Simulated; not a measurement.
# Ba2As2Li2, r2SCAN: a self-consistent calculation at fixed positions

Program: an electronic-structure code (development build), plane waves with its own PAW datasets. The cell is a known structure type with other elements put in, at an estimated volume. It was generated, and needn't be a real material. It carries a charge of -1 e.

## Input

Lengths are in Å, energies in eV and positions fractional. Keys for the starting density, mixing and convergence are left out.

```yaml
crystal:
  lattice:
    - [4.72132, 0.0, 0.0]
    - [-2.36066, 4.088787, 0.0]
    - [0.0, 0.0, 8.688494]
  atoms:
    - { symbol: Ba, position: [0.0, 0.0, 0.0], spin: 0.1667 }
    - { symbol: Ba, position: [0.0, 0.0, 0.5], spin: 0.1667 }
    - { symbol: As, position: [0.6667, 0.3333, 0.25], spin: 0.1667 }
    - { symbol: As, position: [0.3334, 0.6667, 0.75], spin: 0.1667 }
    - { symbol: Li, position: [0.3333, 0.6667, 0.25], spin: 0.1667 }
    - { symbol: Li, position: [0.6666, 0.3333, 0.75], spin: 0.1667 }
kpoints:
  mp_grid: { grid: [5, 5, 2], shift: [0.0, 0.0, 0.0] }
magnetization:
  spin_polarized: true
scf:
  occupations: { method: fermi_dirac, width: 0.0308 }
hamiltonian:
  pseudopotentials: { kind: paw }
  xc: r2scan
basis:
  ecutwfc: 500
total_charge: -1.0
```

## Result

- Free energy: -22067.2090 eV per cell, -3677.8682 eV per atom (its zero depends on the PAW datasets)
- Energy extrapolated to zero smearing: -22067.2068 eV per cell
- Valence electrons: 57
- k-points at the start of the run: 18
- Spin: collinear, with every site's spin moment under 0.01 μB

Electrons near each atom are the smooth valence density's integral over a sphere (radii in Å: Ba 1.40, As 1.40, Li 1.40). The spheres may overlap, only waves up to 11 Å⁻¹ are summed, and the values aren't ionic charges.

| Atom | Electrons |
|---|---|
| Ba 1 | 7.42 |
| Ba 2 | 7.42 |
| As 3 | 14.11 |
| As 4 | 14.11 |
| Li 5 | 2.69 |
| Li 6 | 2.69 |

Long-wave Fourier components of the smooth valence density, as the integral over the cell of the density times exp(-iG·r), in electrons:

| h k l | d, Å | Re | Im |
|---|---|---|---|
| 0 0 2 | 4.344 | -17.9 | 0.00 |
| 0 1 0 | 4.089 | -3.56 | 0.00 |
| 1 0 0 | 4.089 | -3.57 | 0.00 |
| 1 -1 0 | 4.089 | -3.57 | 0.00 |
| 0 1 1 | 3.700 | -16.4 | 0.00 |
| 0 1 -1 | 3.700 | 16.4 | 0.00 |
| 1 0 1 | 3.700 | 16.4 | -0.01 |
| 1 0 -1 | 3.700 | -16.4 | 0.01 |
| 1 -1 1 | 3.700 | -16.4 | 0.01 |
| 1 -1 -1 | 3.700 | 16.4 | -0.01 |
| 0 1 2 | 2.977 | 18.6 | 0.00 |
| 0 1 -2 | 2.977 | 18.6 | 0.00 |
| 1 0 2 | 2.977 | 18.6 | 0.00 |
| 1 0 -2 | 2.977 | 18.6 | 0.00 |

This state isn't known to be the ground state.
